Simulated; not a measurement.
# Rh6CaAs4, r2SCAN: a self-consistent calculation at fixed positions

Program: an electronic-structure code (development build), plane waves with its own PAW datasets. The cell is a slab in vacuum. It was generated, and needn't be a real material.

## Input

Lengths are in Å, energies in eV and positions fractional. Keys for the starting density, mixing and convergence are left out.

```yaml
crystal:
  lattice:
    - [12.50904, 0.0, 0.0]
    - [-0.102771, -3.905247, 0.0]
    - [0.0, 0.0, 16.184808]
  atoms:
    - { symbol: Rh, position: [0.928989, 0.081061, 0.181179] }
    - { symbol: Rh, position: [0.635734, 0.975806, 0.049628] }
    - { symbol: Rh, position: [0.133304, 0.053463, 0.089814] }
    - { symbol: Ca, position: [0.412643, 0.967005, 0.165086] }
    - { symbol: As, position: [0.222143, 0.384208, 0.179527] }
    - { symbol: As, position: [0.022769, 0.545366, 0.075418] }
    - { symbol: As, position: [0.489722, 0.459977, 0.060562] }
    - { symbol: As, position: [0.71419, 0.009374, 0.165731] }
    - { symbol: Rh, position: [0.601911, 0.421642, 0.174053] }
    - { symbol: Rh, position: [0.278498, 0.496896, 0.03012] }
    - { symbol: Rh, position: [0.812062, 0.539626, 0.084646] }
kpoints:
  mp_grid: { grid: [2, 5, 1], shift: [0.5, 0.0, 0.0] }
magnetization:
  spin_polarized: false
scf:
  occupations: { method: fermi_dirac }
  lower_state_search: "off"
hamiltonian:
  pseudopotentials: { kind: paw }
  xc: r2scan
basis:
  ecutwfc: 500
```

## Result

- Free energy: -59765.7176 eV per cell, -5433.2471 eV per atom (its zero depends on the PAW datasets)
- Energy extrapolated to zero smearing: -59765.5167 eV per cell
- Valence electrons: 172
- k-points at the start of the run: 5
- Spin: not polarised

Electrons near each atom are the smooth valence density's integral over a sphere (radii in Å: Rh 1.40, Ca 1.40, As 1.40). The spheres may overlap, only waves up to 11 Å⁻¹ are summed, and the values aren't ionic charges.

| Atom | Electrons |
|---|---|
| Rh 1 | 15.89 |
| Rh 2 | 16.38 |
| Rh 3 | 16.46 |
| Ca 4 | 8.51 |
| As 5 | 14.15 |
| As 6 | 14.08 |
| As 7 | 14.24 |
| As 8 | 14.83 |
| Rh 9 | 16.56 |
| Rh 10 | 15.99 |
| Rh 11 | 16.01 |

Long-wave Fourier components of the smooth valence density, as its integral over the cell times exp(-iG·r), in electrons:

| h k l | d, Å | Re | Im |
|---|---|---|---|
| 0 0 1 | 16.185 | 121 | -102 |
| 1 0 0 | 12.505 | -3.73 | 8.11 |
| 1 0 1 | 9.895 | 7.16 | 1.24 |
| 1 0 -1 | 9.895 | -14.3 | 2.68 |
| 0 0 2 | 8.092 | 21.0 | -120 |
| 1 0 2 | 6.794 | 6.94 | -12.2 |
| 1 0 -2 | 6.794 | -14.8 | -7.66 |
| 2 0 0 | 6.252 | -9.41 | -22.0 |
| 2 0 1 | 5.832 | -18.3 | -12.0 |
| 2 0 -1 | 5.832 | 6.27 | -21.8 |
| 0 0 3 | 5.395 | -36.1 | -65.0 |
| 1 0 3 | 4.954 | -4.78 | -19.6 |
| 1 0 -3 | 4.954 | -7.57 | -11.6 |
| 2 0 2 | 4.948 | -16.8 | -2.17 |

This state isn't known to be the ground state.
